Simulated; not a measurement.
# Ge2BLi4, PBE: a self-consistent calculation at fixed positions

Program: an electronic-structure code (development build), plane waves with its own PAW datasets. The cell is strained, with displaced atoms. It was generated, and needn't be a real material.

## Input

Lengths are in Å, energies in eV and positions fractional. Keys for the starting density, mixing and convergence are left out.

```yaml
crystal:
  lattice:
    - [4.230771, 0.024093, 0.094132]
    - [-2.094521, 3.754938, -0.048257]
    - [-1.979555, 1.241732, 5.965964]
  atoms:
    - { symbol: Ge, position: [0.368236, 0.599897, 0.211568] }
    - { symbol: Ge, position: [0.316486, 0.758987, 0.813011] }
    - { symbol: B, position: [0.130207, 0.850125, 0.39795] }
    - { symbol: Li, position: [0.827829, 0.166947, 0.503242] }
    - { symbol: Li, position: [0.700262, 0.28525, 0.110203] }
    - { symbol: Li, position: [0.962562, 0.009339, 0.966084] }
    - { symbol: Li, position: [0.569288, 0.420591, 0.62274] }
kpoints:
  mp_grid: { grid: [5, 5, 3], shift: [0.0, 0.5, 0.0] }
magnetization:
  spin_polarized: false
scf:
  occupations: { method: gaussian, width: 0.2805 }
  lower_state_search: "off"
hamiltonian:
  pseudopotentials: { kind: paw }
  xc: pbe
basis:
  ecutwfc: 420
```

## Result

- Free energy: -9563.5677 eV per cell, -1366.2240 eV per atom (its zero depends on the PAW datasets)
- Energy extrapolated to zero smearing: -9563.5309 eV per cell
- Valence electrons: 43
- k-points at the start of the run: 38
- Spin: not polarised

Electrons near each atom are the smooth valence density's integral over a sphere (radii in Å: Ge 1.40, B 1.15, Li 1.40). The spheres may overlap, only waves up to 11 Å⁻¹ are summed, and the values aren't ionic charges.

| Atom | Electrons |
|---|---|
| Ge 1 | 13.01 |
| Ge 2 | 13.04 |
| B 3 | 2.28 |
| Li 4 | 2.81 |
| Li 5 | 2.94 |
| Li 6 | 2.89 |
| Li 7 | 2.89 |

Long-wave Fourier components of the smooth valence density, as its integral over the cell times exp(-iG·r), in electrons:

| h k l | d, Å | Re | Im |
|---|---|---|---|
| 0 0 1 | 6.009 | 5.96 | -1.26 |
| 0 1 0 | 3.688 | -6.20 | 13.6 |
| 1 0 0 | 3.656 | -9.92 | -13.8 |
| 1 -1 -1 | 3.569 | -8.58 | 12.4 |
| 0 1 1 | 3.474 | -4.07 | 12.9 |
| 1 -1 0 | 3.445 | -8.52 | 12.1 |
| 1 0 -1 | 3.382 | -3.50 | -6.77 |
| 0 0 2 | 3.005 | -11.1 | 0.80 |
| 1 0 1 | 2.916 | -0.97 | -2.97 |
| 0 1 -1 | 2.892 | 2.71 | -2.15 |
| 1 -1 -2 | 2.793 | 4.86 | -3.37 |
| 1 -1 1 | 2.623 | 3.22 | -3.04 |
| 0 1 2 | 2.603 | 1.36 | -5.65 |
| 1 0 -2 | 2.536 | 4.55 | 9.68 |

This state isn't known to be the ground state.
